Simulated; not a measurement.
# Cu4La4Au4O4, PBE +U: a self-consistent calculation at fixed positions

Program: an electronic-structure code (development build), plane waves with its own PAW datasets. The cell is a known structure type with other elements put in, at an estimated volume. It was generated, and needn't be a real material.

## Input

Lengths are in Å, energies in eV and positions fractional. Keys for the starting density, mixing and convergence are left out.

```yaml
crystal:
  lattice:
    - [3.94903463, 3.94903463, 0.0]
    - [3.94903463, -3.94903463, 0.0]
    - [0.0, 0.0, 8.54207126]
  atoms:
    - { symbol: Cu, position: [0.0, 0.25, 0.5] }
    - { symbol: Cu, position: [0.5, 0.75, 0.5] }
    - { symbol: Cu, position: [0.0, 0.75, 0.5] }
    - { symbol: Cu, position: [0.5, 0.25, 0.5] }
    - { symbol: La, position: [0.25, 0.0, 0.1398] }
    - { symbol: La, position: [0.75, 0.5, 0.1398] }
    - { symbol: La, position: [0.25, 0.5, 0.8602] }
    - { symbol: La, position: [0.75, 0.0, 0.8602] }
    - { symbol: Au, position: [0.25, 0.0, 0.6698] }
    - { symbol: Au, position: [0.75, 0.5, 0.6698] }
    - { symbol: Au, position: [0.25, 0.5, 0.3302] }
    - { symbol: Au, position: [0.75, 0.0, 0.3302] }
    - { symbol: O, position: [0.0, 0.25, 0.0] }
    - { symbol: O, position: [0.5, 0.75, 0.0] }
    - { symbol: O, position: [0.0, 0.75, 0.0] }
    - { symbol: O, position: [0.5, 0.25, 0.0] }
kpoints:
  mp_grid: { grid: [3, 3, 2], shift: [0.5, 0.5, 0.5] }
magnetization:
  spin_polarized: true
scf:
  occupations: { method: fermi_dirac }
hamiltonian:
  pseudopotentials: { kind: paw }
  xc: pbe
  hubbard:
    projectors: all-electron-ortho-atomic
    sites: [{ species: Cu, l: d, u_eff: 1.64 }]
basis:
  ecutwfc: 420
```

## Result

- Free energy: -106380.3562 eV per cell, -6648.7723 eV per atom (its zero depends on the PAW datasets)
- Energy extrapolated to zero smearing: -106380.2803 eV per cell
- Valence electrons: 220
- k-points at the start of the run: 3
- Spin: collinear, with every site's spin moment under 0.01 μB

Electrons near each atom are the smooth valence density's integral over a sphere (radii in Å: Cu 1.40, La 1.40, Au 1.40, O 0.95). The spheres may overlap, only waves up to 11 Å⁻¹ are summed, and the values aren't ionic charges.

| Atom | Electrons |
|---|---|
| Cu 1 | 18.86 |
| Cu 2 | 18.86 |
| Cu 3 | 18.86 |
| Cu 4 | 18.86 |
| La 5 | 8.43 |
| La 6 | 8.43 |
| La 7 | 8.43 |
| La 8 | 8.43 |
| Au 9 | 18.10 |
| Au 10 | 18.10 |
| Au 11 | 18.10 |
| Au 12 | 18.10 |
| O 13 | 5.76 |
| O 14 | 5.76 |
| O 15 | 5.76 |
| O 16 | 5.76 |

Long-wave Fourier components of the smooth valence density, as its integral over the cell times exp(-iG·r), in electrons:

| h k l | d, Å | Re | Im |
|---|---|---|---|
| 0 0 1 | 8.542 | -60.0 | 0.00 |
| 0 0 2 | 4.271 | 50.8 | 0.00 |
| 1 1 1 | 3.584 | 30.8 | 0.00 |
| 1 1 -1 | 3.584 | -30.8 | 0.00 |
| 1 -1 1 | 3.584 | 30.8 | 0.00 |
| 1 -1 -1 | 3.584 | -30.8 | 0.00 |
| 1 1 2 | 2.900 | -53.5 | 0.00 |
| 1 1 -2 | 2.900 | 53.5 | 0.00 |
| 1 -1 2 | 2.900 | -53.5 | 0.00 |
| 1 -1 -2 | 2.900 | 53.5 | 0.00 |
| 0 0 3 | 2.847 | -7.57 | 0.00 |
| 0 2 0 | 2.792 | -15.7 | 0.00 |
| 2 0 0 | 2.792 | 15.7 | 0.00 |
| 0 2 1 | 2.654 | 26.4 | 0.00 |

This state isn't known to be the ground state.
